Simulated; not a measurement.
# Th2Br8, a composed functional: a self-consistent calculation at fixed positions

Program: an electronic-structure code (development build), plane waves with its own PAW datasets. The cell matches entry 4031208 of the Crystallography Open Database, at 0.972 times its volume per atom.

## Input

Lengths are in Å, energies in eV and positions fractional. Keys for the starting density, mixing and convergence are left out.

```yaml
crystal:
  lattice:
    - [-4.423773, 4.423773, 3.944295]
    - [4.423773, -4.423773, 3.944295]
    - [4.423773, 4.423773, -3.944295]
  atoms:
    - { symbol: Th, position: [0.125, 0.875, 0.25] }
    - { symbol: Th, position: [0.875, 0.125, 0.75] }
    - { symbol: Br, position: [0.357, 0.796, 0.561] }
    - { symbol: Br, position: [0.796, 0.735, 0.439] }
    - { symbol: Br, position: [0.735, 0.796, 0.939] }
    - { symbol: Br, position: [0.796, 0.357, 0.061] }
    - { symbol: Br, position: [0.643, 0.204, 0.439] }
    - { symbol: Br, position: [0.204, 0.643, 0.939] }
    - { symbol: Br, position: [0.265, 0.204, 0.061] }
    - { symbol: Br, position: [0.204, 0.265, 0.561] }
kpoints:
  mp_grid: { grid: [2, 2, 2], shift: [0, 0, 0] }
magnetization:
  spin_polarized: false
scf:
  occupations: { method: fermi_dirac, width: 0.0114 }
hamiltonian:
  pseudopotentials: { kind: paw }
  xc: { exchange: pbe, correlation: pbe, exx: { coeff: 0.154 } }
basis:
  ecutwfc: 420
```

## Result

The hybrid ran on the mesh above. Its free energy and density were then corrected to a 3×3×3 mesh, by adding the change that a PBE run showed between the two meshes.

- Free energy: -48757.7720 eV per cell, -4875.7772 eV per atom (its zero depends on the PAW datasets)
- Valence electrons: 80
- k-points at the start of the run: 4
- Spin: not polarised

Electrons near each atom are the smooth valence density's integral over a sphere (radii in Å: Th 1.40, Br 1.40). The spheres may overlap, only waves up to 11 Å⁻¹ are summed, and the values aren't ionic charges.

| Atom | Electrons |
|---|---|
| Th 1 | 8.43 |
| Th 2 | 8.43 |
| Br 3 | 6.16 |
| Br 4 | 6.16 |
| Br 5 | 6.16 |
| Br 6 | 6.16 |
| Br 7 | 6.16 |
| Br 8 | 6.16 |
| Br 9 | 6.16 |
| Br 10 | 6.16 |

Long-wave Fourier components of the smooth valence density, as its integral over the cell times exp(-iG·r), in electrons:

| h k l | d, Å | Re | Im |
|---|---|---|---|
| 0 1 0 | 5.888 | 10.3 | 0.00 |
| 0 1 -1 | 5.888 | -10.3 | 0.00 |
| 1 0 0 | 5.888 | 10.3 | 0.00 |
| 1 0 -1 | 5.888 | 10.3 | 0.00 |
| 1 -1 1 | 4.424 | -18.2 | 0.00 |
| 1 -1 -1 | 4.424 | 18.2 | 0.00 |
| 0 1 1 | 3.537 | -1.32 | 0.00 |
| 0 1 -2 | 3.537 | 1.32 | 0.00 |
| 1 0 1 | 3.537 | 1.32 | 0.00 |
| 1 0 -2 | 3.537 | 1.32 | 0.00 |
| 1 -2 0 | 3.537 | 1.32 | 0.00 |
| 1 -2 1 | 3.537 | 1.32 | 0.00 |
| 2 -1 0 | 3.537 | 1.32 | 0.00 |
| 2 -1 -1 | 3.537 | -1.32 | 0.00 |

This state isn't known to be the ground state.
